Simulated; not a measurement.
# ScMgF3, B3LYP: a self-consistent calculation at fixed positions

Program: an electronic-structure code (development build), plane waves with its own PAW datasets. The cell is a known structure type with other elements put in, at an estimated volume. It was generated, and needn't be a real material.

## Input

Lengths are in Å, energies in eV and positions fractional. Keys for the starting density, mixing and convergence are left out.

```yaml
crystal:
  lattice:
    - [3.647889, 0.0, 0.0]
    - [0.0, 3.647889, 0.0]
    - [0.0, 0.0, 3.647889]
  atoms:
    - { symbol: Sc, position: [0.5, 0.5, 0.5] }
    - { symbol: Mg, position: [0.0, 0.0, 0.0] }
    - { symbol: F, position: [0.5, 0.0, 0.0] }
    - { symbol: F, position: [0.0, 0.5, 0.0] }
    - { symbol: F, position: [0.0, 0.0, 0.5] }
kpoints:
  mp_grid: { grid: [3, 3, 3], shift: [0, 0, 0] }
magnetization:
  spin_polarized: false
scf:
  occupations: { method: gaussian, width: 0.2685 }
hamiltonian:
  pseudopotentials: { kind: paw }
  xc: b3lyp
basis:
  ecutwfc: 420
```

## Result

The hybrid ran on the mesh above. Its free energy and density were then corrected to a 5×5×5 mesh, by adding the change that a BLYP run showed between the two meshes.

- Free energy: -6504.3698 eV per cell, -1300.8740 eV per atom (its zero depends on the PAW datasets)
- Valence electrons: 42
- k-points at the start of the run: 4
- Spin: not polarised

Electrons near each atom are the smooth valence density's integral over a sphere (radii in Å: Sc 1.40, Mg 1.40, F 0.96). The spheres may overlap, only waves up to 11 Å⁻¹ are summed, and the values aren't ionic charges.

| Atom | Electrons |
|---|---|
| Sc 1 | 9.73 |
| Mg 2 | 11.77 |
| F 3 | 6.87 |
| F 4 | 6.87 |
| F 5 | 6.87 |

Long-wave Fourier components of the smooth valence density, as its integral over the cell times exp(-iG·r), in electrons:

| h k l | d, Å | Re | Im |
|---|---|---|---|
| 0 0 1 | 3.648 | 6.15 | 0.00 |
| 0 1 0 | 3.648 | 6.15 | 0.00 |
| 1 0 0 | 3.648 | 6.15 | 0.00 |
| 0 1 1 | 2.579 | 7.27 | 0.00 |
| 0 1 -1 | 2.579 | 7.27 | 0.00 |
| 1 0 1 | 2.579 | 7.27 | 0.00 |
| 1 0 -1 | 2.579 | 7.27 | 0.00 |
| 1 1 0 | 2.579 | 7.27 | 0.00 |
| 1 -1 0 | 2.579 | 7.27 | 0.00 |
| 1 1 1 | 2.106 | -11.2 | 0.00 |
| 1 1 -1 | 2.106 | -11.2 | 0.00 |
| 1 -1 1 | 2.106 | -11.2 | 0.00 |
| 1 -1 -1 | 2.106 | -11.2 | 0.00 |
| 0 0 2 | 1.824 | 20.2 | 0.00 |

This state isn't known to be the ground state.
